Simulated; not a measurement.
# HSnGaCa, a composed functional: a self-consistent calculation at fixed positions

Program: an electronic-structure code (development build), plane waves with its own PAW datasets. The cell is strained, with displaced atoms. It was generated, and needn't be a real material.

## Input

Lengths are in Å, energies in eV and positions fractional. Keys for the starting density, mixing and convergence are left out.

```yaml
crystal:
  lattice:
    - [2.198575, 3.810572, -0.038944]
    - [-2.218431, 3.822036, 0.009345]
    - [-0.054706, -0.019359, 5.131445]
  atoms:
    - { symbol: H, position: [0.660201, 0.667356, 0.96596] }
    - { symbol: Sn, position: [0.346194, 0.332919, 0.44044] }
    - { symbol: Ga, position: [0.662236, 0.668398, 0.620275] }
    - { symbol: Ca, position: [0.990383, 0.006308, 0.007027] }
kpoints:
  mp_grid: { grid: [5, 5, 4], shift: [0.5, 0.5, 0.5] }
magnetization:
  spin_polarized: false
scf:
  occupations: { method: methfessel_paxton, width: 0.2656 }
  lower_state_search: "off"
hamiltonian:
  pseudopotentials: { kind: paw }
  xc: { exchange: { rpw86: 0.33, rpbe: 0.67 }, correlation: vwn5 }
basis:
  ecutwfc: 420
```

## Result

- Free energy: -11800.9030 eV per cell, -2950.2258 eV per atom (its zero depends on the PAW datasets)
- Energy extrapolated to zero smearing: -11800.9044 eV per cell
- Valence electrons: 38
- k-points at the start of the run: 50
- Spin: not polarised

Electrons near each atom are the smooth valence density's integral over a sphere (radii in Å: H 0.66, Sn 1.40, Ga 1.40, Ca 1.40). The spheres may overlap, only waves up to 11 Å⁻¹ are summed, and the values aren't ionic charges.

| Atom | Electrons |
|---|---|
| H 1 | 0.69 |
| Sn 2 | 12.40 |
| Ga 3 | 12.15 |
| Ca 4 | 8.36 |

Long-wave Fourier components of the smooth valence density, as its integral over the cell times exp(-iG·r), in electrons:

| h k l | d, Å | Re | Im |
|---|---|---|---|
| 0 0 1 | 5.130 | -10.2 | 3.41 |
| 0 1 0 | 3.831 | -3.78 | 0.82 |
| 1 1 0 | 3.816 | -3.03 | -0.64 |
| 1 0 0 | 3.814 | -4.83 | 1.72 |
| 1 0 -1 | 3.094 | 21.4 | 3.55 |
| 0 1 1 | 3.092 | 4.17 | -0.56 |
| 1 1 -1 | 3.073 | 3.49 | 0.37 |
| 1 1 1 | 3.051 | 20.3 | -3.70 |
| 0 1 -1 | 3.048 | 20.7 | 3.16 |
| 1 0 1 | 3.028 | 5.08 | -0.28 |
| 0 0 2 | 2.565 | 11.1 | -3.77 |
| 1 2 0 | 2.210 | 18.0 | -0.46 |
| 1 -1 0 | 2.208 | 18.0 | 0.24 |
| 2 1 0 | 2.199 | 17.9 | -0.22 |

This state isn't known to be the ground state.
